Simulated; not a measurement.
# Fe2, PBE: a self-consistent calculation at fixed positions

Program: an electronic-structure code (development build), plane waves with its own PAW datasets. The cell is a known structure type with other elements put in, at an estimated volume. It was generated, and needn't be a real material.

## Input

Lengths are in Å, energies in eV and positions fractional. Keys for the starting density, mixing and convergence are left out.

```yaml
crystal:
  lattice:
    - [2.84140851, 0.0, 0.0]
    - [0.0, 2.84140851, 0.0]
    - [0.0, 0.0, 2.84140851]
  atoms:
    - { symbol: Fe, position: [0.0, 0.0, 0.0], spin: 2.26, spin_axis: [0.23437, -0.93687, 0.25952] }
    - { symbol: Fe, position: [0.5, 0.5, 0.5], spin: 2.26, spin_axis: [-0.97078, -0.2114, 0.11352] }
kpoints:
  mp_grid: { grid: [6, 6, 6], shift: [0.0, 0.0, 0.0] }
magnetization:
  noncollinear: true
  spin_orbit: false
scf:
  occupations: { method: methfessel_paxton, width: 0.051 }
hamiltonian:
  pseudopotentials: { kind: paw }
  xc: pbe
basis:
  ecutwfc: 420
```

## Result

The moments were held by a constraint that the input above leaves out: spin_locking {"lock_directions": true}.

- Free energy: -8960.5600 eV per cell, -4480.2800 eV per atom (its zero depends on the PAW datasets)
- Energy extrapolated to zero smearing: -8960.5598 eV per cell
- Valence electrons: 32
- k-points at the start of the run: 20
- Spin: spinor wavefunctions
- Total spin moment of the cell: about (-1.6, -2.6, 0.8) μB

Electrons near each atom are the smooth valence density's integral over a sphere (radii in Å: Fe 1.40). The spheres may overlap, only waves up to 11 Å⁻¹ are summed, and the values aren't ionic charges. The spin moments are the program's own, under a smooth weight round each atom that overlaps its neighbours', so an atom can show some of a neighbour's spin and they needn't add up to the total.

| Atom | Electrons | Spin moment (x, y, z), μB |
|---|---|---|
| Fe 1 | 15.99 | 0.46, -2.04, 0.57 |
| Fe 2 | 15.99 | -2.10, -0.50, 0.26 |

Long-wave Fourier components of the smooth valence density, as its integral over the cell times exp(-iG·r), in electrons:

| h k l | d, Å | Re | Im |
|---|---|---|---|
| 0 1 1 | 2.009 | 16.8 | 0.00 |
| 0 1 -1 | 2.009 | 16.8 | 0.00 |
| 1 0 1 | 2.009 | 16.8 | 0.00 |
| 1 0 -1 | 2.009 | 16.8 | 0.00 |
| 1 1 0 | 2.009 | 16.8 | 0.00 |
| 1 -1 0 | 2.009 | 16.8 | 0.00 |
| 0 0 2 | 1.421 | 10.9 | 0.00 |
| 0 2 0 | 1.421 | 10.9 | 0.00 |
| 2 0 0 | 1.421 | 10.9 | 0.00 |
| 1 1 2 | 1.160 | 7.37 | 0.00 |
| 1 1 -2 | 1.160 | 7.37 | 0.00 |
| 1 2 1 | 1.160 | 7.37 | 0.00 |
| 1 2 -1 | 1.160 | 7.37 | 0.00 |
| 1 -2 1 | 1.160 | 7.37 | 0.00 |
